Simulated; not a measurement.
# Ca4Au4Bi2, r2SCAN: a self-consistent calculation at fixed positions

Program: an electronic-structure code (development build), plane waves with its own PAW datasets. The cell is a known structure type with other elements put in, at an estimated volume. It was generated, and needn't be a real material.

## Input

Lengths are in Å, energies in eV and positions fractional. Keys for the starting density, mixing and convergence are left out.

```yaml
crystal:
  lattice:
    - [8.039251, 0.0, 0.0]
    - [0.0, 8.039251, 0.0]
    - [0.0, 0.0, 3.825995]
  atoms:
    - { symbol: Ca, position: [0.1733, 0.6733, 0.5] }
    - { symbol: Ca, position: [0.3267, 0.1733, 0.5] }
    - { symbol: Ca, position: [0.8267, 0.3267, 0.5] }
    - { symbol: Ca, position: [0.6733, 0.8267, 0.5] }
    - { symbol: Au, position: [0.62284, 0.12284, 0.0] }
    - { symbol: Au, position: [0.87716, 0.62284, 0.0] }
    - { symbol: Au, position: [0.37716, 0.87716, 0.0] }
    - { symbol: Au, position: [0.12284, 0.37716, 0.0] }
    - { symbol: Bi, position: [0.0, 0.0, 0.0] }
    - { symbol: Bi, position: [0.5, 0.5, 0.0] }
kpoints:
  mp_grid: { grid: [3, 3, 5], shift: [0.5, 0.5, 0.5] }
magnetization:
  spin_polarized: false
scf:
  occupations: { method: fermi_dirac }
  lower_state_search: "off"
hamiltonian:
  pseudopotentials: { kind: paw }
  xc: r2scan
basis:
  ecutwfc: 500
```

## Result

- Free energy: -84770.9719 eV per cell, -8477.0972 eV per atom (its zero depends on the PAW datasets)
- Energy extrapolated to zero smearing: -84770.8946 eV per cell
- Valence electrons: 146
- k-points at the start of the run: 9
- Spin: not polarised

Electrons near each atom are the smooth valence density's integral over a sphere (radii in Å: Ca 1.40, Au 1.40, Bi 1.40). The spheres may overlap, only waves up to 11 Å⁻¹ are summed, and the values aren't ionic charges.

| Atom | Electrons |
|---|---|
| Ca 1 | 8.45 |
| Ca 2 | 8.45 |
| Ca 3 | 8.45 |
| Ca 4 | 8.45 |
| Au 5 | 17.92 |
| Au 6 | 17.92 |
| Au 7 | 17.92 |
| Au 8 | 17.92 |
| Bi 9 | 12.84 |
| Bi 10 | 12.84 |

Long-wave Fourier components of the smooth valence density, as its integral over the cell times exp(-iG·r), in electrons:

| h k l | d, Å | Re | Im |
|---|---|---|---|
| 1 1 0 | 5.685 | -16.4 | 0.00 |
| 1 -1 0 | 5.685 | -16.4 | 0.00 |
| 0 2 0 | 4.020 | 6.37 | 0.00 |
| 2 0 0 | 4.020 | 6.37 | 0.00 |
| 0 0 1 | 3.826 | 49.4 | 0.00 |
| 1 2 0 | 3.595 | 19.0 | 0.00 |
| 1 -2 0 | 3.595 | -19.0 | 0.00 |
| 2 1 0 | 3.595 | -19.0 | 0.00 |
| 2 -1 0 | 3.595 | 19.0 | 0.00 |
| 1 1 1 | 3.174 | -3.52 | 0.00 |
| 1 1 -1 | 3.174 | -3.52 | 0.00 |
| 1 -1 1 | 3.174 | -3.52 | 0.00 |
| 1 -1 -1 | 3.174 | -3.52 | 0.00 |
| 2 2 0 | 2.842 | 21.9 | 0.00 |

This state isn't known to be the ground state.
